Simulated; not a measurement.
# Os3BBr6, a composed functional: a self-consistent calculation at fixed positions

Program: an electronic-structure code (development build), plane waves with its own PAW datasets. The cell is a crystal's, with a point defect. It was generated, and needn't be a real material.

## Input

Lengths are in Å, energies in eV and positions fractional. Keys for the starting density, mixing and convergence are left out.

```yaml
crystal:
  lattice:
    - [-0.016745, 4.849173, 4.838099]
    - [4.892532, -0.022632, 4.843986]
    - [4.920091, 4.882618, -0.05019]
  atoms:
    - { symbol: Os, position: [0.265342, 0.242454, 0.270747] }
    - { symbol: Os, position: [0.718308, 0.758416, 0.76598] }
    - { symbol: B, position: [0.004522, 0.989848, 0.992874] }
    - { symbol: Br, position: [0.77138, 0.250654, 0.196687] }
    - { symbol: Br, position: [0.264413, 0.70728, 0.278814] }
    - { symbol: Br, position: [0.24337, 0.76396, 0.771959] }
    - { symbol: Br, position: [0.737021, 0.247272, 0.754792] }
    - { symbol: Br, position: [0.245511, 0.233241, 0.77665] }
    - { symbol: Br, position: [0.759422, 0.750112, 0.232097] }
    - { symbol: Os, position: [0.025315, 0.43455, 0.518225] }
kpoints:
  mp_grid: { grid: [3, 3, 3], shift: [0.5, 0.0, 0.5] }
magnetization:
  spin_polarized: false
scf:
  occupations: { method: methfessel_paxton, width: 0.0425 }
  lower_state_search: "off"
hamiltonian:
  pseudopotentials: { kind: paw }
  xc: { exchange: { pbe: 0.55, b88: 0.45 }, correlation: pbesol }
basis:
  ecutwfc: 420
```

## Result

- Free energy: -51164.3284 eV per cell, -5116.4328 eV per atom (its zero depends on the PAW datasets)
- Energy extrapolated to zero smearing: -51164.3280 eV per cell
- Valence electrons: 93
- k-points at the start of the run: 14
- Spin: not polarised

Electrons near each atom are the smooth valence density's integral over a sphere (radii in Å: Os 1.40, B 1.15, Br 1.40). The spheres may overlap, only waves up to 11 Å⁻¹ are summed, and the values aren't ionic charges.

| Atom | Electrons |
|---|---|
| Os 1 | 14.74 |
| Os 2 | 14.24 |
| B 3 | 2.31 |
| Br 4 | 5.99 |
| Br 5 | 6.08 |
| Br 6 | 6.01 |
| Br 7 | 6.21 |
| Br 8 | 6.21 |
| Br 9 | 6.03 |
| Os 10 | 15.31 |

Long-wave Fourier components of the smooth valence density, as its integral over the cell times exp(-iG·r), in electrons:

| h k l | d, Å | Re | Im |
|---|---|---|---|
| 0 0 1 | 5.685 | -8.33 | 1.90 |
| 0 1 0 | 5.642 | -9.04 | -5.31 |
| 1 0 0 | 5.633 | 12.1 | -2.43 |
| 1 1 1 | 5.607 | 19.7 | 1.75 |
| 0 1 1 | 4.915 | -1.13 | 7.13 |
| 1 0 1 | 4.877 | -25.1 | 6.22 |
| 1 1 0 | 4.866 | -25.4 | -4.23 |
| 1 0 -1 | 3.474 | 4.87 | 5.50 |
| 1 1 2 | 3.465 | 4.78 | -4.13 |
| 0 1 -1 | 3.465 | 23.8 | 4.28 |
| 1 -1 0 | 3.458 | 6.16 | 7.18 |
| 1 2 1 | 3.442 | 6.21 | -5.58 |
| 2 1 1 | 3.425 | 24.2 | -0.85 |
| 0 1 2 | 2.971 | -9.38 | -1.71 |

This state isn't known to be the ground state.
